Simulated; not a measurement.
# Sr2F12Pb2, r2SCAN: a self-consistent calculation at fixed positions

Program: an electronic-structure code (development build), plane waves with its own PAW datasets. The cell is disordered. It was generated, and needn't be a real material.

## Input

Lengths are in Å, energies in eV and positions fractional. Keys for the starting density, mixing and convergence are left out.

```yaml
crystal:
  lattice:
    - [7.165423, -0.715855, 0.086454]
    - [-1.330217, 6.117421, 1.09559]
    - [-0.837208, -0.970978, 5.485257]
  atoms:
    - { symbol: Sr, position: [0.626947, 0.461789, 0.134797] }
    - { symbol: Sr, position: [0.155337, 0.563154, 0.396917] }
    - { symbol: F, position: [0.218107, 0.309904, 0.024317] }
    - { symbol: F, position: [0.878346, 0.187552, 0.166696] }
    - { symbol: F, position: [0.343813, 0.089493, 0.926244] }
    - { symbol: F, position: [0.641209, 0.004998, 0.819494] }
    - { symbol: F, position: [0.369855, 0.81829, 0.036464] }
    - { symbol: F, position: [0.542957, 0.920349, 0.404678] }
    - { symbol: F, position: [0.102613, 0.52092, 0.890579] }
    - { symbol: F, position: [0.175676, 0.834179, 0.790528] }
    - { symbol: F, position: [0.977107, 0.148305, 0.883736] }
    - { symbol: F, position: [0.469929, 0.716516, 0.785715] }
    - { symbol: F, position: [0.831231, 0.906579, 0.045505] }
    - { symbol: F, position: [0.980668, 0.725614, 0.980418] }
    - { symbol: Pb, position: [0.304708, 0.113679, 0.484147] }
    - { symbol: Pb, position: [0.850819, 0.846502, 0.583961] }
kpoints:
  mp_grid: { grid: [3, 3, 3], shift: [0.0, 0.0, 0.0] }
magnetization:
  spin_polarized: false
scf:
  occupations: { method: gaussian, width: 0.0121 }
  lower_state_search: "off"
hamiltonian:
  pseudopotentials: { kind: paw }
  xc: r2scan
basis:
  ecutwfc: 500
```

## Result

- Free energy: -40647.8766 eV per cell, -2540.4923 eV per atom (its zero depends on the PAW datasets)
- Energy extrapolated to zero smearing: -40647.8762 eV per cell
- Valence electrons: 132
- k-points at the start of the run: 14
- Spin: not polarised

Electrons near each atom are the smooth valence density's integral over a sphere (radii in Å: Sr 1.40, F 0.96, Pb 1.40). The spheres may overlap, only waves up to 11 Å⁻¹ are summed, and the values aren't ionic charges.

| Atom | Electrons |
|---|---|
| Sr 1 | 7.88 |
| Sr 2 | 7.90 |
| F 3 | 6.59 |
| F 4 | 6.64 |
| F 5 | 6.61 |
| F 6 | 6.57 |
| F 7 | 6.58 |
| F 8 | 6.65 |
| F 9 | 6.57 |
| F 10 | 6.68 |
| F 11 | 6.59 |
| F 12 | 6.59 |
| F 13 | 6.59 |
| F 14 | 6.62 |
| Pb 15 | 11.77 |
| Pb 16 | 11.74 |

Long-wave Fourier components of the smooth valence density, as the integral over the cell of the density times exp(-iG·r), in electrons:

| h k l | d, Å | Re | Im |
|---|---|---|---|
| 1 0 0 | 6.821 | 7.35 | -11.6 |
| 0 1 0 | 6.059 | 25.6 | 14.2 |
| 0 0 1 | 5.593 | 23.7 | 11.7 |
| 1 -1 0 | 5.407 | -0.25 | 8.71 |
| 1 0 -1 | 4.590 | 2.97 | -4.06 |
| 0 1 -1 | 4.116 | 8.78 | -14.4 |
| 0 1 1 | 4.104 | -18.2 | 7.89 |
| 1 0 1 | 4.101 | 14.7 | 2.51 |
| 1 -1 -1 | 4.071 | -2.41 | 6.54 |
| 1 1 0 | 3.976 | -14.4 | 6.79 |
| 1 -1 1 | 3.727 | -3.53 | 6.81 |
| 2 -1 0 | 3.447 | -5.26 | 15.8 |
| 2 0 0 | 3.410 | -3.10 | 9.02 |
| 1 1 -1 | 3.351 | 14.2 | -1.36 |

This state isn't known to be the ground state.
